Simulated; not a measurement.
# Cu2F8Na4, r2SCAN +U: a self-consistent calculation at fixed positions

Program: an electronic-structure code (development build), plane waves with its own PAW datasets. The cell is strained, with displaced atoms. It was generated, and needn't be a real material.

## Input

Lengths are in Å, energies in eV and positions fractional. Keys for the starting density, mixing and convergence are left out.

```yaml
crystal:
  lattice:
    - [3.234872, -0.035778, 0.048869]
    - [-0.102615, 9.540581, -0.336043]
    - [-0.157545, -0.198407, 5.77947]
  atoms:
    - { symbol: Cu, position: [0.99158, 0.003206, 0.994624] }
    - { symbol: Cu, position: [0.007045, 0.498381, 0.51747] }
    - { symbol: F, position: [0.592738, 0.432309, 0.266449] }
    - { symbol: F, position: [0.447533, 0.951322, 0.22757] }
    - { symbol: F, position: [0.430115, 0.554529, 0.711629] }
    - { symbol: F, position: [0.568927, 0.035295, 0.784709] }
    - { symbol: Na, position: [0.523923, 0.180171, 0.413132] }
    - { symbol: Na, position: [0.516371, 0.681412, 0.066053] }
    - { symbol: Na, position: [0.472957, 0.815078, 0.561283] }
    - { symbol: Na, position: [0.530533, 0.317801, 0.938596] }
    - { symbol: F, position: [0.012981, 0.192173, 0.121573] }
    - { symbol: F, position: [0.00107, 0.694381, 0.368313] }
    - { symbol: F, position: [0.994191, 0.811961, 0.880369] }
    - { symbol: F, position: [0.987486, 0.305011, 0.622288] }
kpoints:
  mp_grid: { grid: [6, 2, 3], shift: [0.0, 0.0, 0.0] }
magnetization:
  spin_polarized: false
scf:
  occupations: { method: fermi_dirac, width: 0.0182 }
  lower_state_search: "off"
hamiltonian:
  pseudopotentials: { kind: paw }
  xc: r2scan
  hubbard:
    projectors: all-electron-ortho-atomic
    sites: [{ species: Cu, l: d, u_eff: 1.6 }]
basis:
  ecutwfc: 500
```

## Result

- Free energy: -25704.1749 eV per cell, -1836.0125 eV per atom (its zero depends on the PAW datasets)
- Energy extrapolated to zero smearing: -25704.1612 eV per cell
- Valence electrons: 130
- k-points at the start of the run: 20
- Spin: not polarised

Electrons near each atom are the smooth valence density's integral over a sphere (radii in Å: Cu 1.40, F 0.96, Na 1.40). The spheres may overlap, only waves up to 11 Å⁻¹ are summed, and the values aren't ionic charges.

| Atom | Electrons |
|---|---|
| Cu 1 | 18.97 |
| Cu 2 | 18.78 |
| F 3 | 6.71 |
| F 4 | 6.71 |
| F 5 | 6.76 |
| F 6 | 6.73 |
| Na 7 | 8.36 |
| Na 8 | 8.32 |
| Na 9 | 8.37 |
| Na 10 | 8.37 |
| F 11 | 6.74 |
| F 12 | 6.73 |
| F 13 | 6.74 |
| F 14 | 6.74 |

Eigenvalues of the Hubbard occupation matrices (for one spin):

- Cu 1 3d: 0.66 0.98 1.00 1.00 1.00
- Cu 2 3d: 0.69 0.99 1.00 1.00 1.00

Long-wave Fourier components of the smooth valence density, as the integral over the cell of the density times exp(-iG·r), in electrons:

| h k l | d, Å | Re | Im |
|---|---|---|---|
| 0 1 0 | 9.522 | 0.83 | -0.50 |
| 0 0 1 | 5.771 | 0.98 | 0.43 |
| 0 1 -1 | 5.094 | 34.8 | 0.63 |
| 0 1 1 | 4.790 | 30.9 | -2.36 |
| 0 2 0 | 4.761 | 14.0 | 1.29 |
| 0 2 -1 | 3.804 | 6.43 | -4.87 |
| 0 2 1 | 3.553 | -5.71 | 3.54 |
| 1 0 0 | 3.234 | 4.81 | 3.45 |
| 0 3 0 | 3.174 | 2.97 | -0.97 |
| 1 -1 0 | 3.084 | -6.18 | 1.19 |
| 1 1 0 | 3.041 | 4.80 | -0.50 |
| 0 0 2 | 2.885 | 24.9 | -1.79 |
| 0 3 -1 | 2.866 | 42.0 | 0.56 |
| 1 0 -1 | 2.838 | -1.47 | 0.44 |

This state isn't known to be the ground state.
